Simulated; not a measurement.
# PCe, B3LYP: a self-consistent calculation at fixed positions

Program: an electronic-structure code (development build), plane waves with its own PAW datasets. The cell is a known structure type with other elements put in, at an estimated volume. It was generated, and needn't be a real material.

## Input

Lengths are in Å, energies in eV and positions fractional. Keys for the starting density, mixing and convergence are left out.

```yaml
crystal:
  lattice:
    - [0.0, 2.933543, 2.933543]
    - [2.933543, 0.0, 2.933543]
    - [2.933543, 2.933543, 0.0]
  atoms:
    - { symbol: P, position: [0.5, 0.5, 0.5] }
    - { symbol: Ce, position: [0.0, 0.0, 0.0] }
kpoints:
  mp_grid: { grid: [3, 3, 3], shift: [0, 0, 0] }
magnetization:
  spin_polarized: false
scf:
  occupations: { method: methfessel_paxton, width: 0.0737 }
hamiltonian:
  pseudopotentials: { kind: paw }
  xc: b3lyp
basis:
  ecutwfc: 420
```

## Result

The hybrid ran on the mesh above. Its free energy and density were then corrected to a 5×5×5 mesh, by adding the change that a BLYP run showed between the two meshes.

- Free energy: -7352.8353 eV per cell, -3676.4176 eV per atom (its zero depends on the PAW datasets)
- Valence electrons: 17
- Spin: not polarised

Electrons near each atom are the smooth valence density's integral over a sphere (radii in Å: P 1.39, Ce 1.40). The spheres may overlap, only waves up to 11 Å⁻¹ are summed, and the values aren't ionic charges.

| Atom | Electrons |
|---|---|
| P 1 | 4.65 |
| Ce 2 | 9.22 |

Long-wave Fourier components of the smooth valence density, as its integral over the cell times exp(-iG·r), in electrons:

| h k l | d, Å | Re | Im |
|---|---|---|---|
| 0 0 1 | 3.387 | 3.04 | 0.00 |
| 0 1 0 | 3.387 | 3.04 | 0.00 |
| 1 0 0 | 3.387 | 3.05 | 0.00 |
| 1 1 1 | 3.387 | 3.03 | 0.00 |
| 0 1 1 | 2.933 | 6.06 | 0.00 |
| 1 0 1 | 2.933 | 6.09 | 0.00 |
| 1 1 0 | 2.933 | 6.07 | 0.00 |
| 0 1 -1 | 2.074 | 2.09 | 0.00 |
| 1 0 -1 | 2.074 | 2.12 | 0.00 |
| 1 1 2 | 2.074 | 2.11 | 0.00 |
| 1 2 1 | 2.074 | 2.13 | 0.00 |
| 1 -1 0 | 2.074 | 2.11 | 0.00 |
| 2 1 1 | 2.074 | 2.11 | 0.00 |
| 1 1 -1 | 1.769 | 0.70 | 0.00 |

A later search on this cell and these settings reached a lower state, so the state above isn't the ground state.
